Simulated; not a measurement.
# S6Yb2, PBE: a self-consistent calculation at fixed positions

Program: an electronic-structure code (development build), plane waves with its own PAW datasets. The cell is a known structure type with other elements put in, then strained and with its atoms displaced. It was generated, and needn't be a real material.

## Input

Lengths are in Å, energies in eV and positions fractional. Keys for the starting density, mixing and convergence are left out.

```yaml
crystal:
  lattice:
    - [6.685629, 0.022104, 0.014266]
    - [0.018578, 5.045306, -0.039707]
    - [0.011664, -0.038626, 4.906824]
  atoms:
    - { symbol: S, position: [0.018604, 0.473701, 0.318374] }
    - { symbol: S, position: [0.550059, 0.999558, 0.730492] }
    - { symbol: S, position: [0.248961, 0.961477, 0.128197] }
    - { symbol: S, position: [0.760215, 0.996396, 0.084054] }
    - { symbol: S, position: [0.796066, 0.547117, 0.902601] }
    - { symbol: S, position: [0.263374, 0.505118, 0.877057] }
    - { symbol: Yb, position: [0.956087, 0.98954, 0.618405] }
    - { symbol: Yb, position: [0.505252, 0.533757, 0.379493] }
kpoints:
  mp_grid: { grid: [3, 4, 4], shift: [0.5, 0.0, 0.0] }
magnetization:
  spin_polarized: false
scf:
  occupations: { method: fermi_dirac }
  lower_state_search: "off"
hamiltonian:
  pseudopotentials: { kind: paw }
  xc: pbe
basis:
  ecutwfc: 420
```

## Result

- Free energy: -33005.7585 eV per cell, -4125.7198 eV per atom (its zero depends on the PAW datasets)
- Energy extrapolated to zero smearing: -33005.5983 eV per cell
- Valence electrons: 84
- k-points at the start of the run: 26
- Spin: not polarised

Electrons near each atom are the smooth valence density's integral over a sphere (radii in Å: S 1.32, Yb 1.40). The spheres may overlap, only waves up to 11 Å⁻¹ are summed, and the values aren't ionic charges.

| Atom | Electrons |
|---|---|
| S 1 | 5.12 |
| S 2 | 5.26 |
| S 3 | 5.09 |
| S 4 | 5.31 |
| S 5 | 5.17 |
| S 6 | 5.09 |
| Yb 7 | 22.01 |
| Yb 8 | 21.89 |

Long-wave Fourier components of the smooth valence density, as its integral over the cell times exp(-iG·r), in electrons:

| h k l | d, Å | Re | Im |
|---|---|---|---|
| 1 0 0 | 6.685 | 0.82 | 7.35 |
| 0 1 0 | 5.045 | 0.51 | 7.56 |
| 0 0 1 | 4.906 | -18.4 | 0.44 |
| 1 1 0 | 4.041 | 28.3 | 3.43 |
| 1 -1 0 | 4.013 | 29.5 | 9.65 |
| 1 0 1 | 3.964 | -4.89 | 15.0 |
| 1 0 -1 | 3.947 | 4.98 | -21.8 |
| 0 1 -1 | 3.545 | -0.64 | -24.2 |
| 0 1 1 | 3.490 | 1.87 | 20.0 |
| 2 0 0 | 3.343 | 26.1 | 8.07 |
| 1 1 -1 | 3.134 | -13.5 | 1.11 |
| 1 -1 1 | 3.130 | -24.0 | -4.97 |
| 1 1 1 | 3.104 | -31.1 | -2.44 |
| 1 -1 -1 | 3.083 | -21.0 | -5.08 |

This state isn't known to be the ground state.
